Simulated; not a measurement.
# Te4Se2La2, r2SCAN: a self-consistent calculation at fixed positions

Program: an electronic-structure code (development build), plane waves with its own PAW datasets. The cell is a slab in vacuum. It was generated, and needn't be a real material.

## Input

Lengths are in Å, energies in eV and positions fractional. Keys for the starting density, mixing and convergence are left out.

```yaml
crystal:
  lattice:
    - [4.192451, 0.0, 0.0]
    - [2.101767, 12.428773, 0.0]
    - [0.0, 0.0, 19.18954302]
  atoms:
    - { symbol: Te, position: [0.923434, 0.145446, 0.44537327] }
    - { symbol: Te, position: [0.071313, 0.858647, 0.55540807] }
    - { symbol: Te, position: [0.56422, 0.849625, 0.44294958] }
    - { symbol: Te, position: [0.40332, 0.146438, 0.55246142] }
    - { symbol: Se, position: [0.298317, 0.408284, 0.44622888] }
    - { symbol: Se, position: [0.730986, 0.591602, 0.55616155] }
    - { symbol: La, position: [0.149773, 0.647352, 0.44431808] }
    - { symbol: La, position: [0.807089, 0.360091, 0.55705042] }
kpoints:
  mp_grid: { grid: [4, 2, 1], shift: [0.0, 0.0, 0.0] }
magnetization:
  spin_polarized: false
scf:
  occupations: { method: fermi_dirac }
  lower_state_search: "off"
hamiltonian:
  pseudopotentials: { kind: paw }
  xc: r2scan
efield:
  axis: 3
  dipole_correction: true
  amplitude: -0.029
basis:
  ecutwfc: 500
```

## Result

- Free energy: -51470.4205 eV per cell, -6433.8026 eV per atom (its zero depends on the PAW datasets)
- Energy extrapolated to zero smearing: -51470.3145 eV per cell
- Valence electrons: 118
- k-points at the start of the run: 6
- Spin: not polarised

Electrons near each atom are the smooth valence density's integral over a sphere (radii in Å: Te 1.40, Se 1.40, La 1.40). The spheres may overlap, only waves up to 11 Å⁻¹ are summed, and the values aren't ionic charges.

| Atom | Electrons |
|---|---|
| Te 1 | 13.96 |
| Te 2 | 13.94 |
| Te 3 | 14.04 |
| Te 4 | 14.04 |
| Se 5 | 15.02 |
| Se 6 | 15.04 |
| La 7 | 8.15 |
| La 8 | 8.16 |

Long-wave Fourier components of the smooth valence density, as the integral over the cell of the density times exp(-iG·r), in electrons:

| h k l | d, Å | Re | Im |
|---|---|---|---|
| 0 0 1 | 19.189 | -109 | -0.04 |
| 0 1 0 | 12.429 | -1.24 | 0.30 |
| 0 1 1 | 10.432 | 0.66 | -0.46 |
| 0 1 -1 | 10.432 | 1.65 | 0.25 |
| 0 0 2 | 9.595 | 85.1 | 0.06 |
| 0 1 2 | 7.595 | 0.35 | 0.14 |
| 0 1 -2 | 7.595 | -2.13 | -0.93 |
| 0 0 3 | 6.396 | -51.9 | -0.07 |
| 0 2 0 | 6.214 | -6.23 | 0.21 |
| 0 2 1 | 5.912 | 9.54 | 0.79 |
| 0 2 -1 | 5.912 | 1.85 | -0.95 |
| 0 1 3 | 5.688 | -1.78 | 0.59 |
| 0 1 -3 | 5.688 | 2.78 | 1.45 |
| 0 2 2 | 5.216 | -11.5 | -1.76 |

This state isn't known to be the ground state.
